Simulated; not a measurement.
# Br4P12, r2SCAN: a self-consistent calculation at fixed positions

Program: an electronic-structure code (development build), plane waves with its own PAW datasets. The cell is a known structure type with other elements put in, at an estimated volume. It was generated, and needn't be a real material.

## Input

Lengths are in Å, energies in eV and positions fractional. Keys for the starting density, mixing and convergence are left out.

```yaml
crystal:
  lattice:
    - [10.073973, 0.0, 0.0]
    - [0.0, 6.955839, 0.0]
    - [0.0, 0.0, 5.162626]
  atoms:
    - { symbol: Br, position: [0.1582, 0.25, 0.379] }
    - { symbol: Br, position: [0.3418, 0.75, 0.879] }
    - { symbol: Br, position: [0.6582, 0.25, 0.121] }
    - { symbol: Br, position: [0.8418, 0.75, 0.621] }
    - { symbol: P, position: [0.0422, 0.25, 0.101] }
    - { symbol: P, position: [0.4578, 0.75, 0.601] }
    - { symbol: P, position: [0.5422, 0.25, 0.399] }
    - { symbol: P, position: [0.9578, 0.75, 0.899] }
    - { symbol: P, position: [0.1517, 0.5315, 0.3634] }
    - { symbol: P, position: [0.3483, 0.4685, 0.8634] }
    - { symbol: P, position: [0.6517, 0.9685, 0.1366] }
    - { symbol: P, position: [0.8483, 0.0315, 0.6366] }
    - { symbol: P, position: [0.8483, 0.4685, 0.6366] }
    - { symbol: P, position: [0.6517, 0.5315, 0.1366] }
    - { symbol: P, position: [0.3483, 0.0315, 0.8634] }
    - { symbol: P, position: [0.1517, 0.9685, 0.3634] }
kpoints:
  mp_grid: { grid: [2, 3, 4], shift: [0.5, 0.5, 0.5] }
magnetization:
  spin_polarized: false
scf:
  occupations: { method: gaussian, width: 0.0368 }
  lower_state_search: "off"
hamiltonian:
  pseudopotentials: { kind: paw }
  xc: r2scan
basis:
  ecutwfc: 500
```

## Result

- Free energy: -20234.7551 eV per cell, -1264.6722 eV per atom (its zero depends on the PAW datasets)
- Energy extrapolated to zero smearing: -20234.7477 eV per cell
- Valence electrons: 88
- k-points at the start of the run: 4
- Spin: not polarised

Electrons near each atom are the smooth valence density's integral over a sphere (radii in Å: Br 1.40, P 1.39). The spheres may overlap, only waves up to 11 Å⁻¹ are summed, and the values aren't ionic charges.

| Atom | Electrons |
|---|---|
| Br 1 | 7.47 |
| Br 2 | 7.47 |
| Br 3 | 7.47 |
| Br 4 | 7.47 |
| P 5 | 4.95 |
| P 6 | 4.95 |
| P 7 | 4.95 |
| P 8 | 4.95 |
| P 9 | 4.65 |
| P 10 | 4.65 |
| P 11 | 4.65 |
| P 12 | 4.65 |
| P 13 | 4.65 |
| P 14 | 4.65 |
| P 15 | 4.65 |
| P 16 | 4.65 |

Long-wave Fourier components of the smooth valence density, as its integral over the cell times exp(-iG·r), in electrons:

| h k l | d, Å | Re | Im |
|---|---|---|---|
| 2 0 0 | 5.037 | -5.12 | 0.00 |
| 1 0 1 | 4.594 | -6.92 | 0.00 |
| 1 0 -1 | 4.594 | -6.92 | 0.00 |
| 0 1 1 | 4.146 | -15.2 | 0.00 |
| 0 1 -1 | 4.146 | 15.2 | 0.00 |
| 2 1 0 | 4.080 | -16.8 | 0.00 |
| 2 -1 0 | 4.080 | 16.8 | 0.00 |
| 1 1 1 | 3.834 | 4.80 | 0.00 |
| 1 1 -1 | 3.834 | 4.80 | 0.00 |
| 1 -1 1 | 3.834 | -4.80 | 0.00 |
| 1 -1 -1 | 3.834 | -4.80 | 0.00 |
| 2 0 1 | 3.605 | -25.2 | 0.00 |
| 2 0 -1 | 3.605 | 25.2 | 0.00 |
| 0 2 0 | 3.478 | -5.63 | 0.00 |

This state isn't known to be the ground state.
